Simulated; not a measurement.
# Ti3O8V2, PBE +U: a self-consistent calculation at fixed positions

Program: an electronic-structure code (development build), plane waves with its own PAW datasets. The cell is a known structure type with other elements put in, at an estimated volume. It was generated, and needn't be a real material.

## Input

Lengths are in Å, energies in eV and positions fractional. Keys for the starting density, mixing and convergence are left out.

```yaml
crystal:
  lattice:
    - [0.0, 5.60198408, 0.0]
    - [5.2113497, -2.80099153, 0.0]
    - [1.58872401, 0.0, -4.48392131]
  atoms:
    - { symbol: Ti, position: [0.261, 0.0, 0.0], spin: 1.0 }
    - { symbol: Ti, position: [0.739, 0.0, 0.0], spin: 1.0 }
    - { symbol: O, position: [0.082, 0.164, 0.101], spin: 0.0 }
    - { symbol: O, position: [0.918, 0.836, 0.899], spin: 0.0 }
    - { symbol: Ti, position: [0.0, 0.0, 0.5], spin: 1.0 }
    - { symbol: O, position: [0.324, 0.182, 0.61], spin: 0.0 }
    - { symbol: O, position: [0.142, 0.818, 0.39], spin: 0.0 }
    - { symbol: O, position: [0.676, 0.818, 0.39], spin: 0.0 }
    - { symbol: O, position: [0.858, 0.182, 0.61], spin: 0.0 }
    - { symbol: V, position: [0.7202, 0.4404, 0.343], spin: 2.0 }
    - { symbol: V, position: [0.2798, 0.5596, 0.657], spin: 2.0 }
    - { symbol: O, position: [0.601, 0.202, 0.066], spin: 0.0 }
    - { symbol: O, position: [0.399, 0.798, 0.934], spin: 0.0 }
kpoints:
  mp_grid: { grid: [4, 4, 4], shift: [0.0, 0.5, 0.5] }
magnetization:
  spin_polarized: true
scf:
  occupations: { method: fermi_dirac }
  lower_state_search: full
hamiltonian:
  pseudopotentials: { kind: paw }
  xc: pbe
  hubbard:
    projectors: all-electron-ortho-atomic
    sites:
      - { species: Ti, l: d, u_eff: 6.8 }
      - { species: V, l: d, u_eff: 5.81 }
basis:
  ecutwfc: 420
```

## Result

- Free energy: -17847.8533 eV per cell, -1372.9118 eV per atom (its zero depends on the PAW datasets)
- Energy extrapolated to zero smearing: -17847.8533 eV per cell
- Valence electrons: 110
- k-points at the start of the run: 32 (the crystal's symmetry wasn't imposed)
- Spin: collinear
- Total spin moment of the cell: about 0.0 μB

Electrons near each atom are the smooth valence density's integral over a sphere (radii in Å: Ti 1.40, O 0.95, V 1.40). The spheres may overlap, only waves up to 11 Å⁻¹ are summed, and the values aren't ionic charges. The spin moments are the program's own, from other spheres that don't overlap.

| Atom | Electrons | Spin moment, μB |
|---|---|---|
| Ti 1 | 13.88 | 0.00 |
| Ti 2 | 13.88 | 0.00 |
| O 3 | 6.06 | 0.01 |
| O 4 | 6.06 | -0.01 |
| Ti 5 | 14.02 | 0.00 |
| O 6 | 5.98 | 0.00 |
| O 7 | 5.98 | 0.00 |
| O 8 | 5.98 | 0.00 |
| O 9 | 5.98 | 0.00 |
| V 10 | 11.94 | 2.26 |
| V 11 | 11.94 | -2.26 |
| O 12 | 5.94 | 0.00 |
| O 13 | 5.94 | 0.00 |

Long-wave Fourier components of the smooth valence density, as its integral over the cell times exp(-iG·r), in electrons:

| h k l | d, Å | Re | Im |
|---|---|---|---|
| 0 1 0 | 4.912 | 26.7 | 0.00 |
| 1 0 0 | 4.866 | 6.77 | 0.00 |
| 1 -1 0 | 4.866 | 6.77 | 0.00 |
| 0 0 1 | 4.484 | -0.35 | 0.00 |
| 0 1 1 | 4.054 | 16.0 | 0.00 |
| 1 0 1 | 3.608 | 6.38 | 0.00 |
| 1 -1 -1 | 3.608 | 6.38 | 0.00 |
| 1 0 -1 | 3.055 | -22.1 | 0.00 |
| 1 -1 1 | 3.055 | -22.1 | 0.00 |
| 0 1 -1 | 2.869 | 18.2 | 0.00 |
| 1 1 0 | 2.827 | 17.3 | 0.00 |
| 1 -2 0 | 2.827 | 17.3 | 0.00 |
| 2 -1 0 | 2.801 | 9.78 | 0.00 |
| 1 1 1 | 2.780 | -21.1 | 0.00 |

This state isn't known to be the ground state.
